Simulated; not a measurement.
# OsTi, PBE: a self-consistent calculation at fixed positions

Program: an electronic-structure code (development build), plane waves with its own PAW datasets. The cell matches entry 1523502 of the Crystallography Open Database, at 1.010 times its volume per atom.

## Input

Lengths are in Å, energies in eV and positions fractional. Keys for the starting density, mixing and convergence are left out.

```yaml
crystal:
  lattice:
    - [3.079933, 0.0, 0.0]
    - [0.0, 3.079933, 0.0]
    - [0.0, 0.0, 3.079933]
  atoms:
    - { symbol: Os, position: [0.0, 0.0, 0.0] }
    - { symbol: Ti, position: [0.5, 0.5, 0.5] }
kpoints:
  mp_grid: { grid: [6, 6, 6], shift: [0.0, 0.0, 0.0] }
magnetization:
  spin_polarized: false
scf:
  occupations: { method: fermi_dirac }
  lower_state_search: "off"
hamiltonian:
  pseudopotentials: { kind: paw }
  xc: pbe
basis:
  ecutwfc: 420
```

## Result

- Free energy: -13885.6066 eV per cell, -6942.8033 eV per atom (its zero depends on the PAW datasets)
- Energy extrapolated to zero smearing: -13885.5988 eV per cell
- Valence electrons: 28
- k-points at the start of the run: 20
- Spin: not polarised

Electrons near each atom are the smooth valence density's integral over a sphere (radii in Å: Os 1.40, Ti 1.40). The spheres may overlap, only waves up to 11 Å⁻¹ are summed, and the values aren't ionic charges.

| Atom | Electrons |
|---|---|
| Os 1 | 14.99 |
| Ti 2 | 11.36 |

Long-wave Fourier components of the smooth valence density, as its integral over the cell times exp(-iG·r), in electrons:

| h k l | d, Å | Re | Im |
|---|---|---|---|
| 0 0 1 | 3.080 | 1.87 | 0.00 |
| 0 1 0 | 3.080 | 1.87 | 0.00 |
| 1 0 0 | 3.080 | 1.87 | 0.00 |
| 0 1 1 | 2.178 | 11.2 | 0.00 |
| 0 1 -1 | 2.178 | 11.2 | 0.00 |
| 1 0 1 | 2.178 | 11.2 | 0.00 |
| 1 0 -1 | 2.178 | 11.2 | 0.00 |
| 1 1 0 | 2.178 | 11.2 | 0.00 |
| 1 -1 0 | 2.178 | 11.2 | 0.00 |
| 1 1 1 | 1.778 | -0.08 | 0.00 |
| 1 1 -1 | 1.778 | -0.08 | 0.00 |
| 1 -1 1 | 1.778 | -0.08 | 0.00 |
| 1 -1 -1 | 1.778 | -0.08 | 0.00 |
| 0 0 2 | 1.540 | 5.84 | 0.00 |

This state isn't known to be the ground state.
